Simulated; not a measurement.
# Na4O8Co2Ge2, r2SCAN: a self-consistent calculation at fixed positions

Program: an electronic-structure code (development build), plane waves with its own PAW datasets. The cell is a slab in vacuum. It was generated, and needn't be a real material.

## Input

Lengths are in Å, energies in eV and positions fractional. Keys for the starting density, mixing and convergence are left out.

```yaml
crystal:
  lattice:
    - [5.536959, 0.0, 0.0]
    - [-0.190166, 5.697273, 0.0]
    - [0.0, 0.0, 22.86730319]
  atoms:
    - { symbol: Na, position: [0.3234, 0.525098, 0.61825346] }
    - { symbol: Na, position: [0.679107, 0.986712, 0.46481337] }
    - { symbol: O, position: [0.38605, 0.944573, 0.61519433] }
    - { symbol: O, position: [0.62543, 0.436995, 0.45324594] }
    - { symbol: O, position: [0.145967, 0.428002, 0.40172969] }
    - { symbol: O, position: [0.847671, 0.942516, 0.56329542] }
    - { symbol: O, position: [0.211561, 0.379452, 0.52600631] }
    - { symbol: O, position: [0.797671, 0.888001, 0.37170977] }
    - { symbol: Na, position: [0.163296, 0.997218, 0.38393684] }
    - { symbol: Na, position: [0.817306, 0.517389, 0.53811603] }
    - { symbol: Co, position: [0.190417, 0.030254, 0.54222622] }
    - { symbol: Co, position: [0.831287, 0.497497, 0.38466063] }
    - { symbol: O, position: [0.286154, 0.855265, 0.46978219] }
    - { symbol: O, position: [0.702076, 0.362065, 0.62829023] }
    - { symbol: Ge, position: [0.687952, 0.034396, 0.61839851] }
    - { symbol: Ge, position: [0.314277, 0.503608, 0.46461292] }
kpoints:
  mp_grid: { grid: [3, 3, 1], shift: [0.0, 0.0, 0.0] }
magnetization:
  spin_polarized: false
scf:
  occupations: { method: fermi_dirac }
  lower_state_search: "off"
hamiltonian:
  pseudopotentials: { kind: paw }
  xc: r2scan
efield:
  axis: 3
  dipole_correction: true
  amplitude: -0.128
basis:
  ecutwfc: 500
```

## Result

- Free energy: -29366.9376 eV per cell, -1835.4336 eV per atom (its zero depends on the PAW datasets)
- Energy extrapolated to zero smearing: -29366.7250 eV per cell
- Valence electrons: 146
- k-points at the start of the run: 5
- Spin: not polarised

Electrons near each atom are the smooth valence density's integral over a sphere (radii in Å: Na 1.40, O 0.95, Co 1.39, Ge 1.40). The spheres may overlap, only waves up to 11 Å⁻¹ are summed, and the values aren't ionic charges.

| Atom | Electrons |
|---|---|
| Na 1 | 8.26 |
| Na 2 | 8.35 |
| O 3 | 5.70 |
| O 4 | 5.72 |
| O 5 | 5.75 |
| O 6 | 5.83 |
| O 7 | 5.82 |
| O 8 | 5.44 |
| Na 9 | 8.41 |
| Na 10 | 8.39 |
| Co 11 | 16.50 |
| Co 12 | 16.42 |
| O 13 | 5.63 |
| O 14 | 5.58 |
| Ge 15 | 14.53 |
| Ge 16 | 14.68 |

Long-wave Fourier components of the smooth valence density, as its integral over the cell times exp(-iG·r), in electrons:

| h k l | d, Å | Re | Im |
|---|---|---|---|
| 0 0 1 | 22.867 | -124 | 0.77 |
| 0 0 2 | 11.434 | 69.1 | -0.85 |
| 0 0 3 | 7.622 | -9.39 | 0.29 |
| 0 0 4 | 5.717 | -28.4 | 0.10 |
| 0 1 0 | 5.697 | 0.11 | -3.22 |
| 1 0 0 | 5.534 | 2.60 | 0.27 |
| 0 1 1 | 5.528 | 5.11 | 15.9 |
| 0 1 -1 | 5.528 | -4.74 | -10.4 |
| 1 0 1 | 5.379 | -0.37 | -9.40 |
| 1 0 -1 | 5.379 | -3.88 | 17.5 |
| 0 1 2 | 5.099 | -7.56 | -23.7 |
| 0 1 -2 | 5.099 | 6.04 | 20.8 |
| 1 0 2 | 4.981 | -1.90 | 2.86 |
| 1 0 -2 | 4.981 | 3.42 | -30.8 |

This state isn't known to be the ground state.
